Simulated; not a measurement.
# O6AsNSr2, a composed functional: a self-consistent calculation at fixed positions

Program: an electronic-structure code (development build), plane waves with its own PAW datasets. The cell is a known structure type with other elements put in, then strained and with its atoms displaced. It was generated, and needn't be a real material.

## Input

Lengths are in Å, energies in eV and positions fractional. Keys for the starting density, mixing and convergence are left out.

```yaml
crystal:
  lattice:
    - [-0.073948, 5.587493, -0.086244]
    - [5.58074, -0.073948, 0.052335]
    - [2.716166, 2.818126, -4.057203]
  atoms:
    - { symbol: O, position: [0.240392, 0.21483, 0.524785] }
    - { symbol: O, position: [0.768001, 0.752877, 0.472706] }
    - { symbol: As, position: [0.50262, 0.511166, 0.002775] }
    - { symbol: "N", position: [0.028321, 0.014311, 0.976006] }
    - { symbol: Sr, position: [0.773663, 0.262098, 0.477201] }
    - { symbol: Sr, position: [0.260278, 0.780074, 0.480968] }
    - { symbol: O, position: [0.213187, 0.261964, 0.017103] }
    - { symbol: O, position: [0.26156, 0.774163, 0.020719] }
    - { symbol: O, position: [0.765282, 0.726276, 0.020645] }
    - { symbol: O, position: [0.739433, 0.211478, 0.001289] }
kpoints:
  mp_grid: { grid: [3, 2, 3], shift: [0, 0, 0] }
magnetization:
  spin_polarized: false
scf:
  occupations: { method: fermi_dirac }
hamiltonian:
  pseudopotentials: { kind: paw }
  xc:
    exchange: pbe
    correlation: pbe
    exx: { coeff: 0.269, omega: 0.183 }
basis:
  ecutwfc: 420
```

## Result

The hybrid ran on the mesh above. Its free energy and density were then corrected to a 4×4×5 mesh, by adding the change that a PBE run showed between the two meshes.

- Free energy: -15729.2417 eV per cell, -1572.9242 eV per atom (its zero depends on the PAW datasets)
- Valence electrons: 76
- k-points at the start of the run: 10
- Spin: not polarised

Electrons near each atom are the smooth valence density's integral over a sphere (radii in Å: O 0.95, As 1.40, N 1.02, Sr 1.40). The spheres may overlap, only waves up to 11 Å⁻¹ are summed, and the values aren't ionic charges.

| Atom | Electrons |
|---|---|
| O 1 | 5.55 |
| O 2 | 5.52 |
| As 3 | 14.18 |
| N 4 | 4.08 |
| Sr 5 | 8.00 |
| Sr 6 | 8.00 |
| O 7 | 5.56 |
| O 8 | 5.57 |
| O 9 | 5.59 |
| O 10 | 5.52 |

Long-wave Fourier components of the smooth valence density, as its integral over the cell times exp(-iG·r), in electrons:

| h k l | d, Å | Re | Im |
|---|---|---|---|
| 1 0 1 | 4.660 | -7.29 | 0.29 |
| 0 1 0 | 4.629 | -5.20 | 0.66 |
| 0 1 1 | 4.552 | -6.87 | 1.31 |
| 1 0 0 | 4.529 | -5.69 | -0.33 |
| 0 0 1 | 4.038 | 13.0 | -3.32 |
| 1 -1 0 | 3.999 | 12.5 | -0.55 |
| 1 1 1 | 3.896 | 12.3 | 0.46 |
| 1 -1 1 | 2.892 | 12.1 | 3.27 |
| 1 1 2 | 2.816 | 11.5 | -1.24 |
| 1 -1 -1 | 2.794 | 11.6 | 1.32 |
| 2 0 1 | 2.792 | 12.5 | -1.61 |
| 1 1 0 | 2.792 | 11.5 | -4.76 |
| 0 2 1 | 2.789 | 12.5 | -0.69 |
| 1 0 2 | 2.454 | -7.88 | 0.73 |

This state isn't known to be the ground state.
